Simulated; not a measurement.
# YRh, r2SCAN: a self-consistent calculation at fixed positions

Program: an electronic-structure code (development build), plane waves with its own PAW datasets. The cell matches entry 2310893 of the Crystallography Open Database, at 1.032 times its volume per atom.

## Input

Lengths are in Å, energies in eV and positions fractional. Keys for the starting density, mixing and convergence are left out.

```yaml
crystal:
  lattice:
    - [3.442908, 0.0, 0.0]
    - [0.0, 3.442908, 0.0]
    - [0.0, 0.0, 3.442908]
  atoms:
    - { symbol: "Y", position: [0.5, 0.5, 0.5] }
    - { symbol: Rh, position: [0.0, 0.0, 0.0] }
kpoints:
  mp_grid: { grid: [5, 5, 5], shift: [0.0, 0.0, 0.0] }
magnetization:
  spin_polarized: false
scf:
  occupations: { method: tetrahedron }
  lower_state_search: "off"
hamiltonian:
  pseudopotentials: { kind: paw }
  xc: r2scan
basis:
  ecutwfc: 500
```

## Result

- Free energy: -10276.8868 eV per cell, -5138.4434 eV per atom (its zero depends on the PAW datasets)
- Valence electrons: 28
- k-points at the start of the run: 10
- Spin: not polarised

Electrons near each atom are the smooth valence density's integral over a sphere (radii in Å: Y 1.40, Rh 1.40). The spheres may overlap, only waves up to 11 Å⁻¹ are summed, and the values aren't ionic charges.

| Atom | Electrons |
|---|---|
| Y 1 | 8.93 |
| Rh 2 | 16.26 |

Long-wave Fourier components of the smooth valence density, as its integral over the cell times exp(-iG·r), in electrons:

| h k l | d, Å | Re | Im |
|---|---|---|---|
| 0 0 1 | 3.443 | 5.91 | 0.00 |
| 0 1 0 | 3.443 | 5.91 | 0.00 |
| 1 0 0 | 3.443 | 5.91 | 0.00 |
| 0 1 1 | 2.434 | 12.7 | 0.00 |
| 0 1 -1 | 2.434 | 12.7 | 0.00 |
| 1 0 1 | 2.434 | 12.7 | 0.00 |
| 1 0 -1 | 2.434 | 12.7 | 0.00 |
| 1 1 0 | 2.434 | 12.7 | 0.00 |
| 1 -1 0 | 2.434 | 12.7 | 0.00 |
| 1 1 1 | 1.988 | 3.68 | 0.00 |
| 1 1 -1 | 1.988 | 3.68 | 0.00 |
| 1 -1 1 | 1.988 | 3.68 | 0.00 |
| 1 -1 -1 | 1.988 | 3.68 | 0.00 |
| 0 0 2 | 1.722 | 7.07 | 0.00 |

This state isn't known to be the ground state.
